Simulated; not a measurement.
# SnMn3N, r2SCAN: a self-consistent calculation at fixed positions

Program: an electronic-structure code (development build), plane waves with its own PAW datasets. The cell matches entry 1009050 of the Crystallography Open Database, at 1.044 times its volume per atom.

## Input

Lengths are in Å, energies in eV and positions fractional. Keys for the starting density, mixing and convergence are left out.

```yaml
crystal:
  lattice:
    - [4.118909, 0.0, 0.0]
    - [0.0, 4.118909, 0.0]
    - [0.0, 0.0, 4.118909]
  atoms:
    - { symbol: Sn, position: [0.0, 0.0, 0.0] }
    - { symbol: Mn, position: [0.0, 0.5, 0.5] }
    - { symbol: Mn, position: [0.5, 0.0, 0.5] }
    - { symbol: Mn, position: [0.5, 0.5, 0.0] }
    - { symbol: "N", position: [0.5, 0.5, 0.5] }
kpoints:
  mp_grid: { grid: [5, 5, 5], shift: [0.0, 0.0, 0.0] }
magnetization:
  spin_polarized: false
scf:
  occupations: { method: fermi_dirac, width: 0.0109 }
  lower_state_search: "off"
hamiltonian:
  pseudopotentials: { kind: paw }
  xc: r2scan
basis:
  ecutwfc: 500
```

## Result

- Free energy: -18132.5860 eV per cell, -3626.5172 eV per atom (its zero depends on the PAW datasets)
- Energy extrapolated to zero smearing: -18132.5833 eV per cell
- Valence electrons: 64
- k-points at the start of the run: 10
- Spin: not polarised

Electrons near each atom are the smooth valence density's integral over a sphere (radii in Å: Sn 1.40, Mn 1.40, N 1.02). The spheres may overlap, only waves up to 11 Å⁻¹ are summed, and the values aren't ionic charges.

| Atom | Electrons |
|---|---|
| Sn 1 | 12.26 |
| Mn 2 | 14.58 |
| Mn 3 | 14.58 |
| Mn 4 | 14.58 |
| N 5 | 4.94 |

Long-wave Fourier components of the smooth valence density, as its integral over the cell times exp(-iG·r), in electrons:

| h k l | d, Å | Re | Im |
|---|---|---|---|
| 0 0 1 | 4.119 | -5.96 | 0.00 |
| 0 1 0 | 4.119 | -5.96 | 0.00 |
| 1 0 0 | 4.119 | -5.96 | 0.00 |
| 0 1 1 | 2.913 | 0.91 | 0.00 |
| 0 1 -1 | 2.913 | 0.91 | 0.00 |
| 1 0 1 | 2.913 | 0.91 | 0.00 |
| 1 0 -1 | 2.913 | 0.91 | 0.00 |
| 1 1 0 | 2.913 | 0.91 | 0.00 |
| 1 -1 0 | 2.913 | 0.91 | 0.00 |
| 1 1 1 | 2.378 | 30.1 | 0.00 |
| 1 1 -1 | 2.378 | 30.1 | 0.00 |
| 1 -1 1 | 2.378 | 30.1 | 0.00 |
| 1 -1 -1 | 2.378 | 30.1 | 0.00 |
| 0 0 2 | 2.059 | 30.7 | 0.00 |

This state isn't known to be the ground state.
